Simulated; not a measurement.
# Cd2Pd4Gd4, PBE: a self-consistent calculation at fixed positions

Program: an electronic-structure code (development build), plane waves with its own PAW datasets. The cell is a known structure type with other elements put in, then strained and with its atoms displaced. It was generated, and needn't be a real material.

## Input

Lengths are in Å, energies in eV and positions fractional. Keys for the starting density, mixing and convergence are left out.

```yaml
crystal:
  lattice:
    - [7.717005, 0.049649, -0.035921]
    - [0.049649, 7.897337, 0.014512]
    - [-0.017172, 0.006938, 3.726342]
  atoms:
    - { symbol: Cd, position: [0.998779, 0.001694, 0.009622] }
    - { symbol: Cd, position: [0.503414, 0.494827, 0.999259] }
    - { symbol: Pd, position: [0.376987, 0.871335, 0.9964] }
    - { symbol: Pd, position: [0.116416, 0.374144, 0.997442] }
    - { symbol: Pd, position: [0.624756, 0.124816, 0.002867] }
    - { symbol: Pd, position: [0.875382, 0.626047, 0.99379] }
    - { symbol: Gd, position: [0.163636, 0.67541, 0.489467] }
    - { symbol: Gd, position: [0.327603, 0.175599, 0.51106] }
    - { symbol: Gd, position: [0.823168, 0.333051, 0.518421] }
    - { symbol: Gd, position: [0.672219, 0.824925, 0.498976] }
kpoints:
  mp_grid: { grid: [3, 3, 5], shift: [0.5, 0.0, 0.5] }
magnetization:
  spin_polarized: false
scf:
  occupations: { method: fermi_dirac }
  lower_state_search: "off"
hamiltonian:
  pseudopotentials: { kind: paw }
  xc: pbe
basis:
  ecutwfc: 420
```

## Result

- Free energy: -81708.4728 eV per cell, -8170.8473 eV per atom (its zero depends on the PAW datasets)
- Energy extrapolated to zero smearing: -81706.7347 eV per cell
- Valence electrons: 184
- k-points at the start of the run: 23
- Spin: not polarised

Electrons near each atom are the smooth valence density's integral over a sphere (radii in Å: Cd 1.40, Pd 1.40, Gd 1.40). The spheres may overlap, only waves up to 11 Å⁻¹ are summed, and the values aren't ionic charges.

| Atom | Electrons |
|---|---|
| Cd 1 | 18.72 |
| Cd 2 | 18.73 |
| Pd 3 | 17.32 |
| Pd 4 | 17.35 |
| Pd 5 | 17.34 |
| Pd 6 | 17.38 |
| Gd 7 | 15.87 |
| Gd 8 | 15.86 |
| Gd 9 | 15.89 |
| Gd 10 | 15.88 |

Long-wave Fourier components of the smooth valence density, as its integral over the cell times exp(-iG·r), in electrons:

| h k l | d, Å | Re | Im |
|---|---|---|---|
| 0 1 0 | 7.897 | -0.86 | -0.12 |
| 1 0 0 | 7.716 | 0.85 | 1.95 |
| 1 1 0 | 5.554 | -9.89 | -0.38 |
| 1 -1 0 | 5.484 | -9.68 | -2.08 |
| 0 2 0 | 3.948 | 1.18 | 1.48 |
| 2 0 0 | 3.858 | 5.25 | -1.50 |
| 0 0 1 | 3.726 | 35.4 | 1.35 |
| 1 2 0 | 3.533 | 2.37 | 0.24 |
| 1 -2 0 | 3.497 | -1.35 | 2.88 |
| 2 1 0 | 3.484 | -2.73 | 0.53 |
| 2 -1 0 | 3.449 | 1.39 | 0.65 |
| 0 1 1 | 3.375 | 2.43 | -2.15 |
| 1 0 -1 | 3.368 | 1.03 | 1.18 |
| 0 1 -1 | 3.365 | -1.64 | 0.65 |

This state isn't known to be the ground state.
